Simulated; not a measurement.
# Cl6Cs2Sn, r2SCAN with spin-orbit coupling: a self-consistent calculation at fixed positions

Program: an electronic-structure code (development build), plane waves with its own PAW datasets. The cell is a known structure type with other elements put in, then strained and with its atoms displaced. It was generated, and needn't be a real material.

## Input

Lengths are in Å, energies in eV and positions fractional. Keys for the starting density, mixing and convergence are left out.

```yaml
crystal:
  lattice:
    - [0.06132, 5.320023, 5.412962]
    - [5.374452, 0.042861, 5.431421]
    - [5.353823, 5.317854, 0.06349]
  atoms:
    - { symbol: Cl, position: [0.741497, 0.241538, 0.259327] }
    - { symbol: Cl, position: [0.24811, 0.769118, 0.231359] }
    - { symbol: Cl, position: [0.283259, 0.73545, 0.703375] }
    - { symbol: Cl, position: [0.737403, 0.258546, 0.787102] }
    - { symbol: Cl, position: [0.242698, 0.211876, 0.783847] }
    - { symbol: Cl, position: [0.74788, 0.740631, 0.270365] }
    - { symbol: Cs, position: [0.287314, 0.222954, 0.247271] }
    - { symbol: Cs, position: [0.754941, 0.715162, 0.758594] }
    - { symbol: Sn, position: [0.002186, 0.020736, 0.998351] }
kpoints:
  mp_grid: { grid: [3, 3, 3], shift: [0.5, 0.0, 0.0] }
magnetization:
  noncollinear: true
  spin_orbit: true
scf:
  occupations: { method: methfessel_paxton, width: 0.0133 }
hamiltonian:
  pseudopotentials: { kind: paw_fr }
  xc: r2scan
basis:
  ecutwfc: 500
```

## Result

- Free energy: -23888.1427 eV per cell, -2654.2381 eV per atom (its zero depends on the PAW datasets)
- Energy extrapolated to zero smearing: -23888.1427 eV per cell
- Valence electrons: 74
- k-points at the start of the run: 14
- Spin: spinor wavefunctions, with every site's spin moment under 0.01 μB

Electrons near each atom are the smooth valence density's integral over a sphere (radii in Å: Cl 1.28, Cs 1.40, Sn 1.40). The spheres may overlap, only waves up to 11 Å⁻¹ are summed, and the values aren't ionic charges.

| Atom | Electrons |
|---|---|
| Cl 1 | 6.18 |
| Cl 2 | 6.17 |
| Cl 3 | 6.12 |
| Cl 4 | 6.17 |
| Cl 5 | 6.24 |
| Cl 6 | 6.12 |
| Cs 7 | 6.68 |
| Cs 8 | 6.67 |
| Sn 9 | 11.97 |

Long-wave Fourier components of the smooth valence density, as the integral over the cell of the density times exp(-iG·r), in electrons:

| h k l | d, Å | Re | Im |
|---|---|---|---|
| 1 1 1 | 6.231 | 14.2 | -1.56 |
| 0 1 0 | 6.164 | 12.5 | -1.28 |
| 1 0 0 | 6.136 | 8.60 | 0.15 |
| 0 0 1 | 6.133 | 12.6 | -0.41 |
| 1 1 0 | 5.390 | 10.6 | -4.92 |
| 0 1 1 | 5.333 | 10.5 | -7.47 |
| 1 0 1 | 5.297 | 10.6 | 0.78 |
| 1 2 1 | 3.820 | 8.52 | -5.26 |
| 2 1 1 | 3.794 | 8.69 | -1.71 |
| 1 1 2 | 3.772 | 9.62 | -3.09 |
| 0 1 -1 | 3.762 | 9.24 | -2.48 |
| 1 0 -1 | 3.762 | 9.13 | -0.40 |
| 1 -1 0 | 3.744 | 8.38 | -2.56 |
| 2 2 1 | 3.265 | 6.04 | -2.80 |

This state isn't known to be the ground state.
